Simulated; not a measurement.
# N2Sm2, PBE +U: a self-consistent calculation at fixed positions

Program: an electronic-structure code (development build), plane waves with its own PAW datasets. The cell is strained, with displaced atoms. It was generated, and needn't be a real material.

## Input

Lengths are in Å, energies in eV and positions fractional. Keys for the starting density, mixing and convergence are left out.

```yaml
crystal:
  lattice:
    - [-2.601798, 4.933869, 2.517911]
    - [2.427825, -0.058735, 2.461408]
    - [2.413741, 2.395232, -0.044651]
  atoms:
    - { symbol: "N", position: [0.04982, 0.000257, 0.935064] }
    - { symbol: "N", position: [0.539257, 0.463468, 0.005843] }
    - { symbol: Sm, position: [0.265664, 0.714119, 0.464889], spin: 5.0 }
    - { symbol: Sm, position: [0.718887, 0.242394, 0.478505], spin: 5.0 }
kpoints:
  mp_grid: { grid: [3, 6, 6], shift: [0.0, 0.5, 0.0] }
magnetization:
  spin_polarized: true
scf:
  occupations: { method: fermi_dirac }
hamiltonian:
  pseudopotentials: { kind: paw }
  xc: pbe
  hubbard:
    projectors: all-electron-ortho-atomic
    sites: [{ species: Sm, l: f, u_eff: 4.7 }]
basis:
  ecutwfc: 420
```

## Result

- Free energy: -17258.7713 eV per cell, -4314.6928 eV per atom (its zero depends on the PAW datasets)
- Energy extrapolated to zero smearing: -17258.7707 eV per cell
- Valence electrons: 42
- k-points at the start of the run: 54
- Spin: collinear
- Total spin moment of the cell: about 10.0 μB

Electrons near each atom are the smooth valence density's integral over a sphere (radii in Å: N 1.02, Sm 1.40). The spheres may overlap, only waves up to 11 Å⁻¹ are summed, and the values aren't ionic charges. The spin moments are the program's own, from other spheres that don't overlap.

| Atom | Electrons | Spin moment, μB |
|---|---|---|
| N 1 | 4.78 | -0.15 |
| N 2 | 5.03 | -0.12 |
| Sm 3 | 13.89 | 4.88 |
| Sm 4 | 14.03 | 4.74 |

Long-wave Fourier components of the smooth valence density, as the integral over the cell of the density times exp(-iG·r), in electrons:

| h k l | d, Å | Re | Im |
|---|---|---|---|
| 1 0 0 | 5.823 | -3.88 | -0.50 |
| 0 1 0 | 2.995 | -1.46 | -1.06 |
| 1 0 1 | 2.936 | 1.79 | 1.72 |
| 0 1 1 | 2.913 | 1.84 | 1.39 |
| 2 0 0 | 2.912 | -10.2 | -5.24 |
| 1 -1 0 | 2.868 | -9.78 | -1.20 |
| 0 0 1 | 2.844 | -9.66 | -1.68 |
| 1 1 1 | 2.777 | -8.39 | -5.57 |
| 1 1 0 | 2.497 | 19.6 | 1.59 |
| 1 -1 -1 | 2.462 | 17.6 | -6.67 |
| 2 0 1 | 2.444 | 18.0 | 1.41 |
| 1 0 -1 | 2.293 | 1.73 | -1.47 |
| 2 -1 0 | 2.291 | 4.80 | 0.04 |
| 2 1 1 | 2.233 | 1.79 | 1.00 |

This state isn't known to be the ground state. An open f shell has many self-consistent states, and a run often ends in a higher one.
